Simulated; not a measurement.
# CaK2C2O6, r2SCAN: a self-consistent calculation at fixed positions

Program: an electronic-structure code (development build), plane waves with its own PAW datasets. The cell is a slab in vacuum. It was generated, and needn't be a real material.

## Input

Lengths are in Å, energies in eV and positions fractional. Keys for the starting density, mixing and convergence are left out.

```yaml
crystal:
  lattice:
    - [5.393272, 0.0, 0.0]
    - [2.622747, -6.395561, 0.0]
    - [0.0, 0.0, 20.48392288]
  atoms:
    - { symbol: Ca, position: [0.772209, 0.934143, 0.49302537] }
    - { symbol: K, position: [0.483683, 0.51143, 0.54819] }
    - { symbol: K, position: [0.097608, 0.314312, 0.45136964] }
    - { symbol: C, position: [0.374936, 0.746221, 0.41495958] }
    - { symbol: C, position: [0.182583, 0.12115, 0.58504042] }
    - { symbol: O, position: [0.594097, 0.721478, 0.43733712] }
    - { symbol: O, position: [0.183098, 0.730896, 0.44021738] }
    - { symbol: O, position: [0.943998, 0.631937, 0.56229847] }
    - { symbol: O, position: [0.977785, 0.122562, 0.55315962] }
    - { symbol: O, position: [0.635152, 0.215941, 0.43095073] }
    - { symbol: O, position: [0.394812, 0.130896, 0.5566672] }
kpoints:
  mp_grid: { grid: [4, 3, 1], shift: [0.5, 0.0, 0.0] }
magnetization:
  spin_polarized: false
scf:
  occupations: { method: fermi_dirac }
  lower_state_search: "off"
hamiltonian:
  pseudopotentials: { kind: paw }
  xc: r2scan
efield:
  axis: 3
  dipole_correction: true
basis:
  ecutwfc: 500
```

## Result

- Free energy: -8817.4042 eV per cell, -801.5822 eV per atom (its zero depends on the PAW datasets)
- Energy extrapolated to zero smearing: -8817.2469 eV per cell
- Valence electrons: 72
- k-points at the start of the run: 6
- Spin: not polarised

Electrons near each atom are the smooth valence density's integral over a sphere (radii in Å: Ca 1.40, K 1.40, C 1.06, O 0.95). The spheres may overlap, only waves up to 11 Å⁻¹ are summed, and the values aren't ionic charges.

| Atom | Electrons |
|---|---|
| Ca 1 | 8.59 |
| K 2 | 7.83 |
| K 3 | 7.85 |
| C 4 | 5.61 |
| C 5 | 4.87 |
| O 6 | 5.98 |
| O 7 | 6.01 |
| O 8 | 5.40 |
| O 9 | 5.89 |
| O 10 | 5.46 |
| O 11 | 5.85 |

Long-wave Fourier components of the smooth valence density, as its integral over the cell times exp(-iG·r), in electrons:

| h k l | d, Å | Re | Im |
|---|---|---|---|
| 0 0 1 | 20.484 | -66.7 | -1.10 |
| 0 0 2 | 10.242 | 52.1 | 1.83 |
| 0 0 3 | 6.828 | -31.9 | -1.97 |
| 0 1 0 | 6.396 | 3.00 | -0.49 |
| 0 1 1 | 6.105 | 0.61 | 1.32 |
| 0 1 -1 | 6.105 | -6.46 | -0.41 |
| 0 1 2 | 5.425 | -3.31 | -1.71 |
| 0 1 -2 | 5.425 | 8.91 | 1.06 |
| 0 0 4 | 5.121 | 10.7 | 1.46 |
| 1 0 0 | 4.990 | -0.65 | -0.12 |
| 1 1 0 | 4.949 | -0.08 | 1.84 |
| 1 0 1 | 4.848 | 1.38 | 2.29 |
| 1 0 -1 | 4.848 | -0.65 | -3.25 |
| 1 1 1 | 4.811 | 0.65 | -4.72 |

This state isn't known to be the ground state.
